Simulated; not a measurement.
# LiCoO2, PBE: a self-consistent calculation at fixed positions

Program: an electronic-structure code (development build), plane waves with its own PAW datasets. The cell is strained, with displaced atoms. It was generated, and needn't be a real material.

## Input

Lengths are in Å, energies in eV and positions fractional. Keys for the starting density, mixing and convergence are left out.

```yaml
crystal:
  lattice:
    - [1.485638, 2.559587, 0.022152]
    - [-1.403837, 2.512359, 0.037248]
    - [-0.052381, -1.633597, 4.846859]
  atoms:
    - { symbol: Li, position: [0.389862, 0.614325, 0.475358] }
    - { symbol: Co, position: [0.041238, 0.027902, 0.025582] }
    - { symbol: O, position: [0.338649, 0.211089, 0.787662] }
    - { symbol: O, position: [0.618186, 0.881672, 0.229556] }
kpoints:
  mp_grid: { grid: [7, 7, 4], shift: [0.5, 0.5, 0.0] }
magnetization:
  spin_polarized: false
scf:
  occupations: { method: fermi_dirac }
  lower_state_search: "off"
hamiltonian:
  pseudopotentials: { kind: paw }
  xc: pbe
basis:
  ecutwfc: 420
```

## Result

- Free energy: -6465.3472 eV per cell, -1616.3368 eV per atom (its zero depends on the PAW datasets)
- Energy extrapolated to zero smearing: -6465.3271 eV per cell
- Valence electrons: 32
- k-points at the start of the run: 99
- Spin: not polarised

Electrons near each atom are the smooth valence density's integral over a sphere (radii in Å: Li 1.40, Co 1.39, O 0.95). The spheres may overlap, only waves up to 11 Å⁻¹ are summed, and the values aren't ionic charges.

| Atom | Electrons |
|---|---|
| Li 1 | 3.38 |
| Co 2 | 17.77 |
| O 3 | 5.60 |
| O 4 | 5.80 |

Long-wave Fourier components of the smooth valence density, as its integral over the cell times exp(-iG·r), in electrons:

| h k l | d, Å | Re | Im |
|---|---|---|---|
| 0 0 1 | 4.865 | 14.3 | -2.81 |
| 1 0 0 | 2.509 | 4.69 | -4.65 |
| 1 1 -1 | 2.487 | 8.98 | -2.72 |
| 0 1 0 | 2.449 | 13.4 | -1.93 |
| 0 0 2 | 2.433 | 5.05 | -2.24 |
| 1 1 0 | 2.412 | 4.33 | -3.56 |
| 1 0 -1 | 2.402 | 6.00 | -1.49 |
| 0 1 -1 | 2.329 | 6.49 | -0.12 |
| 1 0 1 | 2.090 | 14.2 | -2.52 |
| 0 1 1 | 2.068 | 16.1 | -6.06 |
| 1 1 -2 | 2.059 | 17.3 | -1.89 |
| 1 1 1 | 1.937 | 4.45 | -5.02 |
| 1 0 -2 | 1.916 | 9.70 | 0.46 |
| 0 1 -2 | 1.869 | 4.01 | 3.32 |

This state isn't known to be the ground state.
